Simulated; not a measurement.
# TeNi3O6, a composed functional: a self-consistent calculation at fixed positions

Program: an electronic-structure code (development build), plane waves with its own PAW datasets. The cell is a slab in vacuum. It was generated, and needn't be a real material.

## Input

Lengths are in Å, energies in eV and positions fractional. Keys for the starting density, mixing and convergence are left out.

```yaml
crystal:
  lattice:
    - [5.415407, 0.0, 0.0]
    - [2.627837, 4.944246, 0.0]
    - [0.0, 0.0, 15.132694]
  atoms:
    - { symbol: Te, position: [0.036069, 0.84745, 0.239639] }
    - { symbol: Ni, position: [0.327917, 0.28158, 0.182952], spin: 2.0 }
    - { symbol: Ni, position: [0.660423, 0.531793, 0.107212], spin: 2.0 }
    - { symbol: Ni, position: [0.945126, 0.988318, 0.036981], spin: 2.0 }
    - { symbol: O, position: [0.396461, 0.819308, 0.010591] }
    - { symbol: O, position: [0.4364, 0.643224, 0.210937] }
    - { symbol: O, position: [0.917721, 0.71305, 0.126878] }
    - { symbol: O, position: [0.976123, 0.191457, 0.16014] }
    - { symbol: O, position: [0.590473, 0.04532, 0.24896] }
    - { symbol: O, position: [0.440205, 0.288011, 0.064628] }
kpoints:
  mp_grid: { grid: [4, 4, 1], shift: [0.5, 0.5, 0.0] }
magnetization:
  spin_polarized: true
scf:
  occupations: { method: fermi_dirac, width: 0.1182 }
hamiltonian:
  pseudopotentials: { kind: paw }
  xc: { exchange: r2scan, correlation: pbesol }
basis:
  ecutwfc: 500
```

## Result

- Free energy: -27959.7514 eV per cell, -2795.9751 eV per atom (its zero depends on the PAW datasets)
- Energy extrapolated to zero smearing: -27959.6930 eV per cell
- Valence electrons: 106
- k-points at the start of the run: 8
- Spin: collinear
- Total spin moment of the cell: about 8.0 μB

Electrons near each atom are the smooth valence density's integral over a sphere (radii in Å: Te 1.40, Ni 1.38, O 0.95). The spheres may overlap, only waves up to 11 Å⁻¹ are summed, and the values aren't ionic charges. The spin moments are the program's own, from other spheres that don't overlap.

| Atom | Electrons | Spin moment, μB |
|---|---|---|
| Te 1 | 14.09 | 0.00 |
| Ni 2 | 17.81 | 1.63 |
| Ni 3 | 17.39 | 1.63 |
| Ni 4 | 16.80 | 1.60 |
| O 5 | 5.34 | 0.96 |
| O 6 | 5.69 | 0.19 |
| O 7 | 5.64 | 0.18 |
| O 8 | 5.63 | 0.18 |
| O 9 | 5.67 | 0.41 |
| O 10 | 5.48 | 0.64 |

Long-wave Fourier components of the smooth valence density, as its integral over the cell times exp(-iG·r), in electrons:

| h k l | d, Å | Re | Im |
|---|---|---|---|
| 0 0 1 | 15.133 | 59.6 | -70.6 |
| 0 0 2 | 7.566 | -10.3 | -57.5 |
| 0 0 3 | 5.044 | -18.3 | -8.51 |
| 0 1 0 | 4.944 | 7.84 | 1.61 |
| 1 0 0 | 4.782 | 1.64 | 0.90 |
| 1 1 0 | 4.717 | 17.3 | 10.7 |
| 0 1 1 | 4.700 | 1.35 | -0.63 |
| 0 1 -1 | 4.700 | 4.26 | 0.51 |
| 1 0 1 | 4.560 | -1.90 | 6.82 |
| 1 0 -1 | 4.560 | 4.57 | 5.44 |
| 1 1 1 | 4.504 | 25.6 | -6.48 |
| 1 1 -1 | 4.504 | 2.51 | 3.85 |
| 0 1 2 | 4.139 | -2.90 | 13.8 |
| 0 1 -2 | 4.139 | 10.9 | -7.46 |

This state isn't known to be the ground state.
